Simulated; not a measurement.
# Te4CrNb2, a composed functional: a self-consistent calculation at fixed positions

Program: an electronic-structure code (development build), plane waves with its own PAW datasets. The cell is a known structure type with other elements put in, at an estimated volume. It was generated, and needn't be a real material.

## Input

Lengths are in Å, energies in eV and positions fractional. Keys for the starting density, mixing and convergence are left out.

```yaml
crystal:
  lattice:
    - [0.0, 3.698965, 0.0]
    - [4.223079, -1.849482, 5.838796]
    - [3.23117, 0.0, -5.838796]
  atoms:
    - { symbol: Te, position: [0.6353, 0.2706, 0.9746] }
    - { symbol: Te, position: [0.3647, 0.7294, 0.0254] }
    - { symbol: Cr, position: [0.0, 0.0, 0.0] }
    - { symbol: Te, position: [0.899, 0.798, 0.554] }
    - { symbol: Te, position: [0.101, 0.202, 0.446] }
    - { symbol: Nb, position: [0.2575, 0.515, 0.32] }
    - { symbol: Nb, position: [0.7425, 0.485, 0.68] }
kpoints:
  mp_grid: { grid: [5, 3, 3], shift: [0.5, 0.0, 0.5] }
magnetization:
  spin_polarized: false
scf:
  occupations: { method: cold, width: 0.0922 }
  lower_state_search: "off"
hamiltonian:
  pseudopotentials: { kind: paw }
  xc: { exchange: rpw86, correlation: pbe }
basis:
  ecutwfc: 420
```

## Result

- Free energy: -40712.0607 eV per cell, -5816.0087 eV per atom (its zero depends on the PAW datasets)
- Energy extrapolated to zero smearing: -40712.0576 eV per cell
- Valence electrons: 104
- k-points at the start of the run: 23
- Spin: not polarised

Electrons near each atom are the smooth valence density's integral over a sphere (radii in Å: Te 1.40, Cr 1.40, Nb 1.40). The spheres may overlap, only waves up to 11 Å⁻¹ are summed, and the values aren't ionic charges.

| Atom | Electrons |
|---|---|
| Te 1 | 14.24 |
| Te 2 | 14.24 |
| Cr 3 | 13.29 |
| Te 4 | 14.34 |
| Te 5 | 14.34 |
| Nb 6 | 11.41 |
| Nb 7 | 11.41 |

Long-wave Fourier components of the smooth valence density, as its integral over the cell times exp(-iG·r), in electrons:

| h k l | d, Å | Re | Im |
|---|---|---|---|
| 0 1 0 | 6.522 | -4.74 | 0.00 |
| 0 0 1 | 6.040 | 4.39 | 0.00 |
| 0 1 -1 | 5.839 | 13.0 | 0.00 |
| 0 1 1 | 3.714 | 6.64 | 0.00 |
| 0 2 -1 | 3.574 | 7.48 | 0.00 |
| 1 -1 0 | 3.559 | 12.7 | 0.00 |
| 1 0 0 | 3.559 | 12.7 | 0.00 |
| 0 1 -2 | 3.334 | 4.16 | 0.00 |
| 0 2 0 | 3.261 | -11.7 | 0.00 |
| 1 -1 1 | 3.235 | 1.56 | 0.00 |
| 1 0 -1 | 3.235 | 1.55 | 0.00 |
| 0 0 2 | 3.020 | 33.4 | 0.00 |
| 1 0 1 | 2.921 | -34.1 | 0.00 |
| 1 -1 -1 | 2.921 | -34.1 | 0.00 |

This state isn't known to be the ground state.
